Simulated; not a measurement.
# Nb2Cu4Se8K2, PBE: a self-consistent calculation at fixed positions

Program: an electronic-structure code (development build), plane waves with its own PAW datasets. The cell is a slab in vacuum. It was generated, and needn't be a real material.

## Input

Lengths are in Å, energies in eV and positions fractional. Keys for the starting density, mixing and convergence are left out.

```yaml
crystal:
  lattice:
    - [9.952043, 0.0, 0.0]
    - [1.585946, -5.224663, 0.0]
    - [0.0, 0.0, 20.06530264]
  atoms:
    - { symbol: Nb, position: [0.237719, 0.371819, 0.44973576] }
    - { symbol: Nb, position: [0.76313, 0.60667, 0.64124274] }
    - { symbol: Cu, position: [0.994867, 0.471007, 0.54435163] }
    - { symbol: Cu, position: [0.008211, 0.467224, 0.3571881] }
    - { symbol: Se, position: [0.002977, 0.738933, 0.44982776] }
    - { symbol: Se, position: [0.985981, 0.733596, 0.63472506] }
    - { symbol: K, position: [0.630638, 0.923961, 0.4463584] }
    - { symbol: K, position: [0.370286, 0.544276, 0.64174879] }
    - { symbol: Se, position: [0.435894, 0.524258, 0.44661843] }
    - { symbol: Se, position: [0.567966, 0.954969, 0.64023464] }
    - { symbol: Cu, position: [0.210562, 0.872129, 0.4569105] }
    - { symbol: Cu, position: [0.793745, 0.092175, 0.643724] }
    - { symbol: Se, position: [0.217096, 0.150199, 0.55135936] }
    - { symbol: Se, position: [0.767657, 0.365162, 0.54374757] }
    - { symbol: Se, position: [0.21707, 0.145127, 0.356276] }
    - { symbol: Se, position: [0.768377, 0.370252, 0.35998939] }
kpoints:
  mp_grid: { grid: [2, 4, 1], shift: [0.5, 0.5, 0.0] }
magnetization:
  spin_polarized: false
scf:
  occupations: { method: fermi_dirac }
hamiltonian:
  pseudopotentials: { kind: paw }
  xc: pbe
basis:
  ecutwfc: 420
efield:
  axis: 3
  dipole_correction: true
```

## Result

- Free energy: -82439.1322 eV per cell, -5152.4458 eV per atom (its zero depends on the PAW datasets)
- Energy extrapolated to zero smearing: -82438.9450 eV per cell
- Valence electrons: 248
- k-points at the start of the run: 4
- Spin: not polarised

Electrons near each atom are the smooth valence density's integral over a sphere (radii in Å: Nb 1.40, Cu 1.40, Se 1.40, K 1.40). The spheres may overlap, only waves up to 11 Å⁻¹ are summed, and the values aren't ionic charges.

| Atom | Electrons |
|---|---|
| Nb 1 | 11.66 |
| Nb 2 | 11.52 |
| Cu 3 | 18.77 |
| Cu 4 | 18.47 |
| Se 5 | 15.14 |
| Se 6 | 15.17 |
| K 7 | 7.81 |
| K 8 | 7.80 |
| Se 9 | 15.15 |
| Se 10 | 15.20 |
| Cu 11 | 18.72 |
| Cu 12 | 18.60 |
| Se 13 | 15.20 |
| Se 14 | 15.15 |
| Se 15 | 15.26 |
| Se 16 | 14.75 |

Long-wave Fourier components of the smooth valence density, as its integral over the cell times exp(-iG·r), in electrons:

| h k l | d, Å | Re | Im |
|---|---|---|---|
| 0 0 1 | 20.065 | -195 | 8.62 |
| 0 0 2 | 10.033 | 73.8 | -6.84 |
| 1 0 0 | 9.523 | 49.2 | 1.59 |
| 1 0 1 | 8.603 | -72.1 | -2.05 |
| 1 0 -1 | 8.603 | -6.18 | 18.5 |
| 1 0 2 | 6.907 | 61.2 | -20.8 |
| 1 0 -2 | 6.907 | -28.9 | -36.4 |
| 0 0 3 | 6.688 | 30.6 | -6.11 |
| 1 0 3 | 5.473 | -28.4 | 49.4 |
| 1 0 -3 | 5.473 | 36.8 | 32.1 |
| 1 1 0 | 5.272 | -24.9 | -7.45 |
| 0 1 0 | 5.225 | -27.7 | -8.75 |
| 1 1 1 | 5.098 | -6.63 | 8.29 |
| 1 1 -1 | 5.098 | 39.8 | 5.16 |

This state isn't known to be the ground state.
